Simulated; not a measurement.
# Pr4Au2P4O2, PBE: a self-consistent calculation at fixed positions

Program: an electronic-structure code (development build), plane waves with its own PAW datasets. The cell is disordered. It was generated, and needn't be a real material.

## Input

Lengths are in Å, energies in eV and positions fractional. Keys for the starting density, mixing and convergence are left out.

```yaml
crystal:
  lattice:
    - [7.166855, 1.470728, -0.51343]
    - [-1.182829, 5.540744, 1.322196]
    - [-0.305036, -0.16938, 6.308182]
  atoms:
    - { symbol: Pr, position: [0.518443, 0.746701, 0.490844] }
    - { symbol: Pr, position: [0.642123, 0.534971, 0.048711] }
    - { symbol: Pr, position: [0.154481, 0.07965, 0.168553] }
    - { symbol: Pr, position: [0.815581, 0.1367, 0.718089] }
    - { symbol: Au, position: [0.407711, 0.11829, 0.804517] }
    - { symbol: Au, position: [0.036518, 0.540283, 0.285766] }
    - { symbol: P, position: [0.095216, 0.820135, 0.648556] }
    - { symbol: P, position: [0.479126, 0.266193, 0.422376] }
    - { symbol: P, position: [0.24916, 0.661204, 0.000396] }
    - { symbol: P, position: [0.158826, 0.419556, 0.755871] }
    - { symbol: O, position: [0.778408, 0.885771, 0.230908] }
    - { symbol: O, position: [0.561247, 0.079416, 0.140796] }
kpoints:
  mp_grid: { grid: [3, 3, 3], shift: [0.0, 0.5, 0.5] }
magnetization:
  spin_polarized: false
scf:
  occupations: { method: fermi_dirac }
  lower_state_search: "off"
hamiltonian:
  pseudopotentials: { kind: paw }
  xc: pbe
basis:
  ecutwfc: 420
```

## Result

- Free energy: -58194.3334 eV per cell, -4849.5278 eV per atom (its zero depends on the PAW datasets)
- Energy extrapolated to zero smearing: -58193.4010 eV per cell
- Valence electrons: 122
- k-points at the start of the run: 14
- Spin: not polarised

Electrons near each atom are the smooth valence density's integral over a sphere (radii in Å: Pr 1.40, Au 1.40, P 1.39, O 0.95). The spheres may overlap, only waves up to 11 Å⁻¹ are summed, and the values aren't ionic charges.

| Atom | Electrons |
|---|---|
| Pr 1 | 10.42 |
| Pr 2 | 10.39 |
| Pr 3 | 10.43 |
| Pr 4 | 10.44 |
| Au 5 | 17.92 |
| Au 6 | 17.82 |
| P 7 | 4.46 |
| P 8 | 4.55 |
| P 9 | 4.63 |
| P 10 | 4.63 |
| O 11 | 5.41 |
| O 12 | 5.45 |

Long-wave Fourier components of the smooth valence density, as its integral over the cell times exp(-iG·r), in electrons:

| h k l | d, Å | Re | Im |
|---|---|---|---|
| 1 0 0 | 7.279 | -7.50 | -5.56 |
| 0 0 1 | 6.130 | 6.77 | -7.94 |
| 0 1 0 | 5.687 | 6.45 | -5.23 |
| 1 0 -1 | 4.994 | -7.13 | 15.5 |
| 0 1 1 | 4.689 | 19.5 | 8.31 |
| 1 1 0 | 4.486 | -20.0 | 3.95 |
| 1 -1 0 | 4.476 | -10.8 | -6.80 |
| 1 0 1 | 4.434 | -0.83 | -18.5 |
| 1 -1 -1 | 4.114 | 3.01 | -12.9 |
| 0 1 -1 | 3.791 | -11.9 | -24.0 |
| 1 1 1 | 3.789 | -1.13 | 6.45 |
| 2 0 0 | 3.639 | 14.5 | -9.19 |
| 1 1 -1 | 3.472 | -0.76 | -10.5 |
| 2 0 -1 | 3.309 | 13.7 | 3.34 |

This state isn't known to be the ground state.
